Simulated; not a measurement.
# Ge6Ca10, r2SCAN: a self-consistent calculation at fixed positions

Program: an electronic-structure code (development build), plane waves with its own PAW datasets. The cell is a slab in vacuum. It was generated, and needn't be a real material.

## Input

Lengths are in Å, energies in eV and positions fractional. Keys for the starting density, mixing and convergence are left out.

```yaml
crystal:
  lattice:
    - [14.864405, 0.0, 0.0]
    - [2.093274, -7.52539, 0.0]
    - [0.0, 0.0, 20.88526185]
  atoms:
    - { symbol: Ge, position: [0.227523, 0.38261, 0.51345495] }
    - { symbol: Ge, position: [0.460562, 0.771277, 0.41309838] }
    - { symbol: Ca, position: [0.378531, 0.981423, 0.54147336] }
    - { symbol: Ca, position: [0.454586, 0.439985, 0.51732026] }
    - { symbol: Ca, position: [0.685584, 0.480487, 0.40945724] }
    - { symbol: Ca, position: [0.617085, 0.003551, 0.44629158] }
    - { symbol: Ca, position: [0.258175, 0.691911, 0.40698556] }
    - { symbol: Ca, position: [0.850499, 0.395609, 0.58746169] }
    - { symbol: Ca, position: [0.081604, 0.141101, 0.48471904] }
    - { symbol: Ca, position: [0.020246, 0.6535, 0.51643373] }
    - { symbol: Ge, position: [0.566115, 0.096038, 0.59301444] }
    - { symbol: Ge, position: [0.905874, 0.433875, 0.44060243] }
    - { symbol: Ge, position: [0.676144, 0.2632, 0.54245274] }
    - { symbol: Ge, position: [0.798276, 0.707604, 0.48599079] }
    - { symbol: Ca, position: [0.847635, 0.079216, 0.46738682] }
    - { symbol: Ca, position: [0.614249, 0.682408, 0.56521294] }
kpoints:
  mp_grid: { grid: [2, 3, 1], shift: [0.0, 0.5, 0.0] }
magnetization:
  spin_polarized: false
scf:
  occupations: { method: fermi_dirac }
  lower_state_search: "off"
hamiltonian:
  pseudopotentials: { kind: paw }
  xc: r2scan
efield:
  axis: 3
  dipole_correction: true
  amplitude: -0.165
basis:
  ecutwfc: 500
```

## Result

- Free energy: -44031.7377 eV per cell, -2751.9836 eV per atom (its zero depends on the PAW datasets)
- Energy extrapolated to zero smearing: -44031.4904 eV per cell
- Valence electrons: 184
- k-points at the start of the run: 4
- Spin: not polarised

Electrons near each atom are the smooth valence density's integral over a sphere (radii in Å: Ge 1.40, Ca 1.40). The spheres may overlap, only waves up to 11 Å⁻¹ are summed, and the values aren't ionic charges.

| Atom | Electrons |
|---|---|
| Ge 1 | 12.61 |
| Ge 2 | 12.62 |
| Ca 3 | 8.27 |
| Ca 4 | 8.29 |
| Ca 5 | 8.31 |
| Ca 6 | 8.35 |
| Ca 7 | 8.24 |
| Ca 8 | 8.34 |
| Ca 9 | 8.27 |
| Ca 10 | 8.30 |
| Ge 11 | 12.74 |
| Ge 12 | 12.84 |
| Ge 13 | 12.85 |
| Ge 14 | 12.88 |
| Ca 15 | 8.38 |
| Ca 16 | 8.36 |

Long-wave Fourier components of the smooth valence density, as the integral over the cell of the density times exp(-iG·r), in electrons:

| h k l | d, Å | Re | Im |
|---|---|---|---|
| 0 0 1 | 20.885 | -169 | -4.08 |
| 1 0 0 | 14.321 | -20.4 | 34.0 |
| 1 0 1 | 11.811 | 11.2 | -35.6 |
| 1 0 -1 | 11.811 | 20.4 | -25.5 |
| 0 0 2 | 10.443 | 130 | 6.57 |
| 1 0 2 | 8.438 | 2.37 | 31.3 |
| 1 0 -2 | 8.438 | -10.1 | 11.4 |
| 1 1 0 | 7.546 | -13.2 | -13.3 |
| 0 1 0 | 7.525 | -18.4 | -5.70 |
| 2 0 0 | 7.160 | -3.21 | -0.35 |
| 1 1 1 | 7.097 | 1.61 | 3.37 |
| 1 1 -1 | 7.097 | 25.3 | 16.9 |
| 0 1 1 | 7.080 | 32.8 | 12.3 |
| 0 1 -1 | 7.080 | 1.72 | 0.44 |

This state isn't known to be the ground state.
